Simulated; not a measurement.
# InKRb2F6, PBE: a self-consistent calculation at fixed positions

Program: an electronic-structure code (development build), plane waves with its own PAW datasets. The cell is strained, with displaced atoms. It was generated, and needn't be a real material.

## Input

Lengths are in Å, energies in eV and positions fractional. Keys for the starting density, mixing and convergence are left out.

```yaml
crystal:
  lattice:
    - [-0.0521, 6.478202, -0.004105]
    - [6.434089, -0.0521, -0.014807]
    - [3.201488, 3.21596, -4.593525]
  atoms:
    - { symbol: In, position: [0.974189, 0.958695, 0.0457] }
    - { symbol: K, position: [0.521705, 0.553173, 0.97706] }
    - { symbol: Rb, position: [0.734818, 0.276204, 0.50497] }
    - { symbol: Rb, position: [0.256345, 0.756685, 0.482172] }
    - { symbol: F, position: [0.277754, 0.806963, 0.024491] }
    - { symbol: F, position: [0.831095, 0.784774, 0.970856] }
    - { symbol: F, position: [0.691666, 0.194517, 0.051868] }
    - { symbol: F, position: [0.192671, 0.278667, 0.027897] }
    - { symbol: F, position: [0.25624, 0.272913, 0.52008] }
    - { symbol: F, position: [0.78634, 0.776245, 0.425122] }
kpoints:
  mp_grid: { grid: [4, 4, 4], shift: [0.0, 0.0, 0.5] }
magnetization:
  spin_polarized: false
scf:
  occupations: { method: fermi_dirac }
  lower_state_search: "off"
hamiltonian:
  pseudopotentials: { kind: paw }
  xc: pbe
basis:
  ecutwfc: 420
```

## Result

- Free energy: -18528.2681 eV per cell, -1852.8268 eV per atom (its zero depends on the PAW datasets)
- Energy extrapolated to zero smearing: -18528.2681 eV per cell
- Valence electrons: 82
- k-points at the start of the run: 32
- Spin: not polarised

Electrons near each atom are the smooth valence density's integral over a sphere (radii in Å: In 1.40, K 1.40, Rb 1.40, F 0.96). The spheres may overlap, only waves up to 11 Å⁻¹ are summed, and the values aren't ionic charges.

| Atom | Electrons |
|---|---|
| In 1 | 12.33 |
| K 2 | 7.97 |
| Rb 3 | 7.44 |
| Rb 4 | 7.45 |
| F 5 | 6.70 |
| F 6 | 6.81 |
| F 7 | 6.66 |
| F 8 | 6.65 |
| F 9 | 6.65 |
| F 10 | 6.86 |

Long-wave Fourier components of the smooth valence density, as its integral over the cell times exp(-iG·r), in electrons:

| h k l | d, Å | Re | Im |
|---|---|---|---|
| 1 0 1 | 5.294 | 6.59 | -1.05 |
| 1 0 0 | 5.287 | 5.40 | 1.49 |
| 0 1 1 | 5.278 | 10.1 | 0.52 |
| 0 1 0 | 5.255 | 7.31 | 4.69 |
| 1 -1 0 | 4.602 | 15.9 | -0.74 |
| 0 0 1 | 4.584 | 16.8 | -7.40 |
| 1 1 1 | 4.528 | 15.3 | -0.25 |
| 1 -1 -1 | 3.252 | 10.2 | 1.50 |
| 1 -1 1 | 3.244 | 10.3 | 1.31 |
| 2 0 1 | 3.239 | 14.7 | 1.13 |
| 1 1 2 | 3.228 | 10.6 | -3.62 |
| 0 2 1 | 3.217 | 12.5 | 2.80 |
| 1 1 0 | 3.215 | 9.47 | 6.96 |
| 2 -1 0 | 2.776 | 15.5 | 1.01 |

This state isn't known to be the ground state.
